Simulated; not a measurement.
# NiF3, PBE +U: a self-consistent calculation at fixed positions

Program: an electronic-structure code (development build), plane waves with its own PAW datasets. The cell is a known structure type with other elements put in, at an estimated volume. It was generated, and needn't be a real material.

## Input

Lengths are in Å, energies in eV and positions fractional. Keys for the starting density, mixing and convergence are left out.

```yaml
crystal:
  lattice:
    - [3.81145119, 0.0, 0.0]
    - [0.0, 3.81145119, 0.0]
    - [0.0, 0.0, 3.81145119]
  atoms:
    - { symbol: Ni, position: [0.0, 0.0, 0.0], spin: 3.0 }
    - { symbol: F, position: [0.5, 0.0, 0.0] }
    - { symbol: F, position: [0.0, 0.5, 0.0] }
    - { symbol: F, position: [0.0, 0.0, 0.5] }
kpoints:
  mp_grid: { grid: [5, 5, 5], shift: [0.5, 0.5, 0.5] }
magnetization:
  spin_polarized: true
scf:
  occupations: { method: fermi_dirac, width: 0.0575 }
hamiltonian:
  pseudopotentials: { kind: paw }
  xc: pbe
  hubbard:
    projectors: all-electron-ortho-atomic
    sites: [{ species: Ni, l: d, u_eff: 6.89 }]
basis:
  ecutwfc: 420
```

## Result

- Free energy: -8260.2905 eV per cell, -2065.0726 eV per atom (its zero depends on the PAW datasets)
- Energy extrapolated to zero smearing: -8260.2810 eV per cell
- Valence electrons: 39
- k-points at the start of the run: 10
- Spin: collinear
- Total spin moment of the cell: about 1.0 μB

Electrons near each atom are the smooth valence density's integral over a sphere (radii in Å: Ni 1.38, F 0.96). The spheres may overlap, only waves up to 11 Å⁻¹ are summed, and the values aren't ionic charges. The spin moments are the program's own, from other spheres that don't overlap.

| Atom | Electrons | Spin moment, μB |
|---|---|---|
| Ni 1 | 18.12 | 1.43 |
| F 2 | 6.67 | -0.17 |
| F 3 | 6.67 | -0.17 |
| F 4 | 6.67 | -0.17 |

Eigenvalues of the Hubbard occupation matrices (spin up; spin down):

- Ni 1 3d: 0.88 0.88 1.00 1.00 1.00; 0.13 0.13 1.00 1.00 1.00

Long-wave Fourier components of the smooth valence density, as the integral over the cell of the density times exp(-iG·r), in electrons:

| h k l | d, Å | Re | Im |
|---|---|---|---|
| 0 0 1 | 3.812 | 20.5 | 0.00 |
| 0 1 0 | 3.812 | 20.5 | 0.00 |
| 1 0 0 | 3.812 | 20.5 | 0.00 |
| 0 1 1 | 2.695 | 7.47 | 0.00 |
| 0 1 -1 | 2.695 | 7.47 | 0.00 |
| 1 0 1 | 2.695 | 7.47 | 0.00 |
| 1 0 -1 | 2.695 | 7.47 | 0.00 |
| 1 1 0 | 2.695 | 7.47 | 0.00 |
| 1 -1 0 | 2.695 | 7.47 | 0.00 |
| 1 1 1 | 2.200 | -1.86 | 0.00 |
| 1 1 -1 | 2.200 | -1.86 | 0.00 |
| 1 -1 1 | 2.200 | -1.86 | 0.00 |
| 1 -1 -1 | 2.200 | -1.86 | 0.00 |
| 0 0 2 | 1.906 | 21.3 | 0.00 |

This state isn't known to be the ground state.
